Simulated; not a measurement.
# N4S4Sr2C4, PBE: a self-consistent calculation at fixed positions

Program: an electronic-structure code (development build), plane waves with its own PAW datasets. The cell is strained, with displaced atoms. It was generated, and needn't be a real material.

## Input

Lengths are in Å, energies in eV and positions fractional. Keys for the starting density, mixing and convergence are left out.

```yaml
crystal:
  lattice:
    - [5.030121, 3.353657, -0.009164]
    - [5.028493, -3.351237, -0.015728]
    - [0.209029, -0.008068, -8.347993]
  atoms:
    - { symbol: "N", position: [0.722828, 0.163368, 0.45111] }
    - { symbol: "N", position: [0.838787, 0.291457, 0.052462] }
    - { symbol: "N", position: [0.277497, 0.83687, 0.546987] }
    - { symbol: "N", position: [0.157492, 0.726204, 0.945294] }
    - { symbol: S, position: [0.248779, 0.346876, 0.329201] }
    - { symbol: S, position: [0.658486, 0.756757, 0.172403] }
    - { symbol: S, position: [0.751465, 0.655563, 0.675675] }
    - { symbol: S, position: [0.357513, 0.235203, 0.819901] }
    - { symbol: Sr, position: [0.092107, 0.904304, 0.246507] }
    - { symbol: Sr, position: [0.898142, 0.095053, 0.741365] }
    - { symbol: C, position: [0.520052, 0.244995, 0.396929] }
    - { symbol: C, position: [0.749973, 0.480446, 0.104011] }
    - { symbol: C, position: [0.479676, 0.765085, 0.605526] }
    - { symbol: C, position: [0.235175, 0.527033, 0.898722] }
kpoints:
  mp_grid: { grid: [3, 3, 2], shift: [0.0, 0.0, 0.0] }
magnetization:
  spin_polarized: false
scf:
  occupations: { method: fermi_dirac }
  lower_state_search: "off"
hamiltonian:
  pseudopotentials: { kind: paw }
  xc: pbe
basis:
  ecutwfc: 420
```

## Result

- Free energy: -13242.1849 eV per cell, -945.8704 eV per atom (its zero depends on the PAW datasets)
- Energy extrapolated to zero smearing: -13242.1849 eV per cell
- Valence electrons: 80
- k-points at the start of the run: 10
- Spin: not polarised

Electrons near each atom are the smooth valence density's integral over a sphere (radii in Å: N 1.02, S 1.32, Sr 1.40, C 1.06). The spheres may overlap, only waves up to 11 Å⁻¹ are summed, and the values aren't ionic charges.

| Atom | Electrons |
|---|---|
| N 1 | 5.22 |
| N 2 | 5.38 |
| N 3 | 5.18 |
| N 4 | 5.30 |
| S 5 | 5.68 |
| S 6 | 5.64 |
| S 7 | 5.66 |
| S 8 | 5.44 |
| Sr 9 | 7.95 |
| Sr 10 | 7.96 |
| C 11 | 4.66 |
| C 12 | 4.91 |
| C 13 | 4.61 |
| C 14 | 4.62 |

Long-wave Fourier components of the smooth valence density, as the integral over the cell of the density times exp(-iG·r), in electrons:

| h k l | d, Å | Re | Im |
|---|---|---|---|
| 0 0 1 | 8.347 | -0.53 | 0.19 |
| 1 0 0 | 5.580 | 3.85 | 0.74 |
| 0 1 0 | 5.577 | 4.41 | 0.31 |
| 1 1 0 | 5.027 | 13.1 | 0.41 |
| 0 1 1 | 4.674 | -8.78 | 1.29 |
| 1 0 1 | 4.668 | 8.25 | -0.23 |
| 1 0 -1 | 4.610 | 8.35 | 0.56 |
| 0 1 -1 | 4.601 | -8.46 | 0.23 |
| 1 1 1 | 4.360 | -0.65 | -0.52 |
| 1 1 -1 | 4.255 | -0.19 | -0.21 |
| 0 0 2 | 4.174 | -5.04 | -0.94 |
| 0 1 2 | 3.369 | 6.03 | -0.39 |
| 1 0 2 | 3.364 | 7.78 | -0.78 |
| 1 -1 0 | 3.352 | -1.88 | -0.81 |

This state isn't known to be the ground state.
